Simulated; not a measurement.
# SnTmPd, r2SCAN: a self-consistent calculation at fixed positions

Program: an electronic-structure code (development build), plane waves with its own PAW datasets. The cell is a known structure type with other elements put in, at an estimated volume. It was generated, and needn't be a real material.

## Input

Lengths are in Å, energies in eV and positions fractional. Keys for the starting density, mixing and convergence are left out.

```yaml
crystal:
  lattice:
    - [0.0, 3.265445, 3.265445]
    - [3.265445, 0.0, 3.265445]
    - [3.265445, 3.265445, 0.0]
  atoms:
    - { symbol: Sn, position: [0.0, 0.0, 0.0] }
    - { symbol: Tm, position: [0.5, 0.5, 0.5] }
    - { symbol: Pd, position: [0.25, 0.25, 0.25] }
kpoints:
  mp_grid: { grid: [5, 5, 5], shift: [0.0, 0.0, 0.0] }
magnetization:
  spin_polarized: false
scf:
  occupations: { method: gaussian, width: 0.1229 }
hamiltonian:
  pseudopotentials: { kind: paw }
  xc: r2scan
basis:
  ecutwfc: 500
```

## Result

- Free energy: -25948.5408 eV per cell, -8649.5136 eV per atom (its zero depends on the PAW datasets)
- Energy extrapolated to zero smearing: -25948.4791 eV per cell
- Valence electrons: 55
- k-points at the start of the run: 63 (the crystal's symmetry wasn't imposed)
- Spin: not polarised

Electrons near each atom are the smooth valence density's integral over a sphere (radii in Å: Sn 1.40, Tm 1.40, Pd 1.40). The spheres may overlap, only waves up to 11 Å⁻¹ are summed, and the values aren't ionic charges.

| Atom | Electrons |
|---|---|
| Sn 1 | 12.36 |
| Tm 2 | 20.82 |
| Pd 3 | 17.52 |

Long-wave Fourier components of the smooth valence density, as the integral over the cell of the density times exp(-iG·r), in electrons:

| h k l | d, Å | Re | Im |
|---|---|---|---|
| 0 0 1 | 3.771 | -7.96 | -13.6 |
| 0 1 0 | 3.771 | -7.96 | -13.6 |
| 1 0 0 | 3.771 | -7.96 | -13.6 |
| 1 1 1 | 3.771 | -7.96 | 13.6 |
| 0 1 1 | 3.265 | 12.8 | 0.00 |
| 1 0 1 | 3.265 | 12.8 | 0.00 |
| 1 1 0 | 3.265 | 12.8 | 0.00 |
| 0 1 -1 | 2.309 | 28.4 | 0.00 |
| 1 0 -1 | 2.309 | 28.4 | 0.00 |
| 1 1 2 | 2.309 | 28.4 | 0.00 |
| 1 -1 0 | 2.309 | 28.4 | 0.00 |
| 1 2 1 | 2.309 | 28.4 | 0.00 |
| 2 1 1 | 2.309 | 28.4 | 0.00 |
| 1 1 -1 | 1.969 | -6.40 | -7.14 |

This state isn't known to be the ground state. Spin polarisation was switched off, and a magnetic state may lie much lower.
